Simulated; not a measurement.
# Pd5I2Al, r2SCAN: a self-consistent calculation at fixed positions

Program: an electronic-structure code (development build), plane waves with its own PAW datasets. The cell is strained, with displaced atoms. It was generated, and needn't be a real material.

## Input

Lengths are in Å, energies in eV and positions fractional. Keys for the starting density, mixing and convergence are left out.

```yaml
crystal:
  lattice:
    - [-0.013957, 4.142463, -0.023031]
    - [4.169061, -0.013957, 0.002991]
    - [2.070332, 2.119838, -10.10131]
  atoms:
    - { symbol: Pd, position: [0.045459, 0.014219, 0.973556] }
    - { symbol: I, position: [0.200069, 0.189669, 0.625122] }
    - { symbol: I, position: [0.755914, 0.828775, 0.378454] }
    - { symbol: Pd, position: [0.567534, 0.13567, 0.815098] }
    - { symbol: Pd, position: [0.073089, 0.605334, 0.824266] }
    - { symbol: Pd, position: [0.429043, 0.923837, 0.157067] }
    - { symbol: Pd, position: [0.924195, 0.426904, 0.175778] }
    - { symbol: Al, position: [0.497838, 0.501791, 0.99233] }
kpoints:
  mp_grid: { grid: [5, 5, 2], shift: [0.0, 0.5, 0.5] }
magnetization:
  spin_polarized: false
scf:
  occupations: { method: fermi_dirac }
  lower_state_search: "off"
hamiltonian:
  pseudopotentials: { kind: paw }
  xc: r2scan
basis:
  ecutwfc: 500
```

## Result

- Free energy: -50527.7127 eV per cell, -6315.9641 eV per atom (its zero depends on the PAW datasets)
- Energy extrapolated to zero smearing: -50527.6419 eV per cell
- Valence electrons: 127
- k-points at the start of the run: 25
- Spin: not polarised

Electrons near each atom are the smooth valence density's integral over a sphere (radii in Å: Pd 1.40, I 1.40, Al 1.40). The spheres may overlap, only waves up to 11 Å⁻¹ are summed, and the values aren't ionic charges.

| Atom | Electrons |
|---|---|
| Pd 1 | 17.46 |
| I 2 | 15.06 |
| I 3 | 15.03 |
| Pd 4 | 17.38 |
| Pd 5 | 17.36 |
| Pd 6 | 17.22 |
| Pd 7 | 17.16 |
| Al 8 | 2.07 |

Long-wave Fourier components of the smooth valence density, as its integral over the cell times exp(-iG·r), in electrons:

| h k l | d, Å | Re | Im |
|---|---|---|---|
| 0 0 1 | 10.091 | 28.5 | 4.64 |
| 0 0 2 | 5.045 | -17.9 | 2.27 |
| 0 1 0 | 4.084 | 21.4 | -3.54 |
| 0 1 1 | 4.082 | 22.8 | 0.29 |
| 1 0 1 | 4.066 | 26.8 | -2.02 |
| 1 0 0 | 4.049 | 16.2 | -3.43 |
| 0 1 -1 | 3.546 | -11.4 | -1.33 |
| 1 0 2 | 3.545 | -10.8 | -1.46 |
| 0 1 2 | 3.542 | -4.29 | 4.49 |
| 1 0 -1 | 3.510 | -9.03 | -8.28 |
| 0 0 3 | 3.364 | -22.4 | -0.95 |
| 1 -1 0 | 2.948 | -14.3 | -5.44 |
| 1 1 1 | 2.929 | -14.5 | 3.15 |
| 1 0 3 | 2.907 | 25.9 | 9.63 |

This state isn't known to be the ground state.
